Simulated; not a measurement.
# Cs2SbAgCl5, a composed functional: a self-consistent calculation at fixed positions

Program: an electronic-structure code (development build), plane waves with its own PAW datasets. The cell is a crystal's, with a point defect. It was generated, and needn't be a real material.

## Input

Lengths are in Å, energies in eV and positions fractional. Keys for the starting density, mixing and convergence are left out.

```yaml
crystal:
  lattice:
    - [0.063, 5.216037, 5.234414]
    - [5.559793, -0.025792, 5.323206]
    - [5.508432, 5.253467, 0.02557]
  atoms:
    - { symbol: Cs, position: [0.212914, 0.263845, 0.258569] }
    - { symbol: Cs, position: [0.743473, 0.723451, 0.775512] }
    - { symbol: Sb, position: [0.96452, 0.994431, 0.027668] }
    - { symbol: Ag, position: [0.538641, 0.503739, 0.507995] }
    - { symbol: Cl, position: [0.763976, 0.25826, 0.27039] }
    - { symbol: Cl, position: [0.279975, 0.752048, 0.218595] }
    - { symbol: Cl, position: [0.231186, 0.742852, 0.720039] }
    - { symbol: Cl, position: [0.227457, 0.253775, 0.788232] }
    - { symbol: Cl, position: [0.719208, 0.738572, 0.241291] }
kpoints:
  mp_grid: { grid: [2, 2, 2], shift: [0, 0, 0] }
magnetization:
  spin_polarized: false
scf:
  occupations: { method: gaussian, width: 0.0577 }
hamiltonian:
  pseudopotentials: { kind: paw }
  xc:
    exchange: pbe
    correlation: pbe
    exx: [{ coeff: 0.34, omega: 1.039 }, { coeff: 0.113 }]
total_charge: 1
basis:
  ecutwfc: 420
```

## Result

The hybrid ran on the mesh above. Its free energy and density were then corrected to a 3×3×3 mesh, by adding the change that a PBE run showed between the two meshes.

- Free energy: -30852.0591 eV per cell, -3428.0066 eV per atom (its zero depends on the PAW datasets)
- Valence electrons: 86
- k-points at the start of the run: 8
- Spin: not polarised

Electrons near each atom are the smooth valence density's integral over a sphere (radii in Å: Cs 1.40, Sb 1.40, Ag 1.40, Cl 1.28). The spheres may overlap, only waves up to 11 Å⁻¹ are summed, and the values aren't ionic charges.

| Atom | Electrons |
|---|---|
| Cs 1 | 6.66 |
| Cs 2 | 6.66 |
| Sb 3 | 12.56 |
| Ag 4 | 18.01 |
| Cl 5 | 6.16 |
| Cl 6 | 6.11 |
| Cl 7 | 6.17 |
| Cl 8 | 6.15 |
| Cl 9 | 6.30 |

Long-wave Fourier components of the smooth valence density, as its integral over the cell times exp(-iG·r), in electrons:

| h k l | d, Å | Re | Im |
|---|---|---|---|
| 0 1 0 | 6.224 | -7.14 | 6.85 |
| 1 1 1 | 6.182 | -10.2 | -0.25 |
| 0 0 1 | 6.147 | -2.81 | -7.45 |
| 1 0 0 | 6.088 | -3.10 | 0.86 |
| 0 1 1 | 5.502 | 21.6 | -2.08 |
| 1 1 0 | 5.265 | 21.0 | -6.56 |
| 1 0 1 | 5.247 | 32.2 | -3.22 |
| 1 2 1 | 3.845 | 19.6 | -4.19 |
| 1 1 2 | 3.802 | 28.3 | -7.90 |
| 1 -1 0 | 3.793 | 28.0 | 1.52 |
| 1 0 -1 | 3.764 | 18.2 | -0.66 |
| 0 1 -1 | 3.739 | 28.3 | 3.30 |
| 2 1 1 | 3.694 | 25.3 | -3.85 |
| 0 2 1 | 3.311 | -3.20 | 4.30 |

This state isn't known to be the ground state.
